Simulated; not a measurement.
# Ni2Cl4, a composed functional: a self-consistent calculation at fixed positions

Program: an electronic-structure code (development build), plane waves with its own PAW datasets. The cell is disordered. It was generated, and needn't be a real material.

## Input

Lengths are in Å, energies in eV and positions fractional. Keys for the starting density, mixing and convergence are left out.

```yaml
crystal:
  lattice:
    - [4.847818, 0.69071, 1.052675]
    - [-0.445871, 5.374693, 0.706577]
    - [-0.219547, -0.389834, 5.082227]
  atoms:
    - { symbol: Ni, position: [0.538955, 0.077827, 0.569541] }
    - { symbol: Ni, position: [0.30766, 0.452826, 0.183161] }
    - { symbol: Cl, position: [0.958452, 0.24435, 0.854661] }
    - { symbol: Cl, position: [0.176781, 0.68737, 0.69279] }
    - { symbol: Cl, position: [0.669495, 0.85081, 0.058139] }
    - { symbol: Cl, position: [0.733283, 0.563087, 0.497725] }
kpoints:
  mp_grid: { grid: [4, 4, 4], shift: [0.5, 0.5, 0.0] }
magnetization:
  spin_polarized: false
scf:
  occupations: { method: fermi_dirac }
  lower_state_search: "off"
hamiltonian:
  pseudopotentials: { kind: paw }
  xc: { exchange: rpbe, correlation: lda }
basis:
  ecutwfc: 420
```

## Result

- Free energy: -16152.7326 eV per cell, -2692.1221 eV per atom (its zero depends on the PAW datasets)
- Energy extrapolated to zero smearing: -16152.4741 eV per cell
- Valence electrons: 64
- k-points at the start of the run: 32
- Spin: not polarised

Electrons near each atom are the smooth valence density's integral over a sphere (radii in Å: Ni 1.38, Cl 1.28). The spheres may overlap, only waves up to 11 Å⁻¹ are summed, and the values aren't ionic charges.

| Atom | Electrons |
|---|---|
| Ni 1 | 16.76 |
| Ni 2 | 16.74 |
| Cl 3 | 6.11 |
| Cl 4 | 6.13 |
| Cl 5 | 6.10 |
| Cl 6 | 6.12 |

Long-wave Fourier components of the smooth valence density, as its integral over the cell times exp(-iG·r), in electrons:

| h k l | d, Å | Re | Im |
|---|---|---|---|
| 0 1 0 | 5.414 | -5.01 | -5.96 |
| 0 0 1 | 5.033 | -6.85 | -0.37 |
| 1 0 0 | 4.932 | -16.6 | -4.36 |
| 1 0 1 | 3.828 | 1.59 | -2.59 |
| 1 1 0 | 3.793 | -11.5 | 19.9 |
| 0 1 1 | 3.772 | -10.2 | 18.0 |
| 0 1 -1 | 3.607 | -10.1 | -13.8 |
| 1 -1 0 | 3.515 | -6.59 | 11.9 |
| 1 0 -1 | 3.281 | 20.3 | -11.3 |
| 1 1 1 | 3.273 | 16.3 | -2.50 |
| 1 -1 1 | 2.997 | 25.4 | -1.95 |
| 1 1 -1 | 2.833 | -1.63 | -0.99 |
| 1 -1 -1 | 2.779 | 5.60 | 30.9 |
| 0 2 0 | 2.707 | 14.0 | -5.06 |

This state isn't known to be the ground state.
